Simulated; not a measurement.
# Pd2DySi2, PBE: a self-consistent calculation at fixed positions

Program: an electronic-structure code (development build), plane waves with its own PAW datasets. The cell is a known structure type with other elements put in, at an estimated volume. It was generated, and needn't be a real material.

## Input

Lengths are in Å, energies in eV and positions fractional. Keys for the starting density, mixing and convergence are left out.

```yaml
crystal:
  lattice:
    - [0.0, 4.22000751, 0.0]
    - [4.22000751, 0.0, 0.0]
    - [2.11000426, 2.11000426, -5.07682468]
  atoms:
    - { symbol: Pd, position: [0.75, 0.25, 0.5] }
    - { symbol: Pd, position: [0.25, 0.75, 0.5] }
    - { symbol: Dy, position: [0.0, 0.0, 0.0] }
    - { symbol: Si, position: [0.3881, 0.3881, 0.2238] }
    - { symbol: Si, position: [0.6119, 0.6119, 0.7762] }
kpoints:
  mp_grid: { grid: [5, 5, 4], shift: [0.0, 0.0, 0.5] }
magnetization:
  spin_polarized: true
scf:
  occupations: { method: cold, width: 0.013 }
hamiltonian:
  pseudopotentials: { kind: paw }
  xc: pbe
basis:
  ecutwfc: 420
```

## Result

- Free energy: -25827.0783 eV per cell, -5165.4157 eV per atom (its zero depends on the PAW datasets)
- Energy extrapolated to zero smearing: -25827.0782 eV per cell
- Valence electrons: 64
- k-points at the start of the run: 50 (the crystal's symmetry wasn't imposed)
- Spin: collinear
- Total spin moment of the cell: about 4.7 μB

Electrons near each atom are the smooth valence density's integral over a sphere (radii in Å: Pd 1.40, Dy 1.40, Si 1.40). The spheres may overlap, only waves up to 11 Å⁻¹ are summed, and the values aren't ionic charges. The spin moments are the program's own, from other spheres that don't overlap.

| Atom | Electrons | Spin moment, μB |
|---|---|---|
| Pd 1 | 17.40 | 0.01 |
| Pd 2 | 17.40 | 0.01 |
| Dy 3 | 17.75 | 4.65 |
| Si 4 | 3.58 | -0.01 |
| Si 5 | 3.58 | -0.01 |

Long-wave Fourier components of the smooth valence density, as its integral over the cell times exp(-iG·r), in electrons:

| h k l | d, Å | Re | Im |
|---|---|---|---|
| 0 0 1 | 5.077 | -13.3 | 0.00 |
| 0 1 1 | 3.897 | 11.8 | 0.00 |
| 1 0 1 | 3.897 | 11.8 | 0.00 |
| 0 1 0 | 3.897 | 11.8 | 0.00 |
| 1 0 0 | 3.897 | 11.8 | 0.00 |
| 1 -1 0 | 2.984 | -8.60 | 0.00 |
| 1 1 1 | 2.984 | -8.60 | 0.00 |
| 0 1 2 | 2.640 | 12.0 | 0.00 |
| 1 0 2 | 2.640 | 12.0 | 0.00 |
| 0 1 -1 | 2.640 | 12.0 | 0.00 |
| 1 0 -1 | 2.640 | 12.0 | 0.00 |
| 1 1 2 | 2.572 | 31.6 | 0.00 |
| 1 -1 1 | 2.572 | 31.6 | 0.00 |
| 1 -1 -1 | 2.572 | 31.6 | 0.00 |

This state isn't known to be the ground state. An open f shell has many self-consistent states, and a run often ends in a higher one.
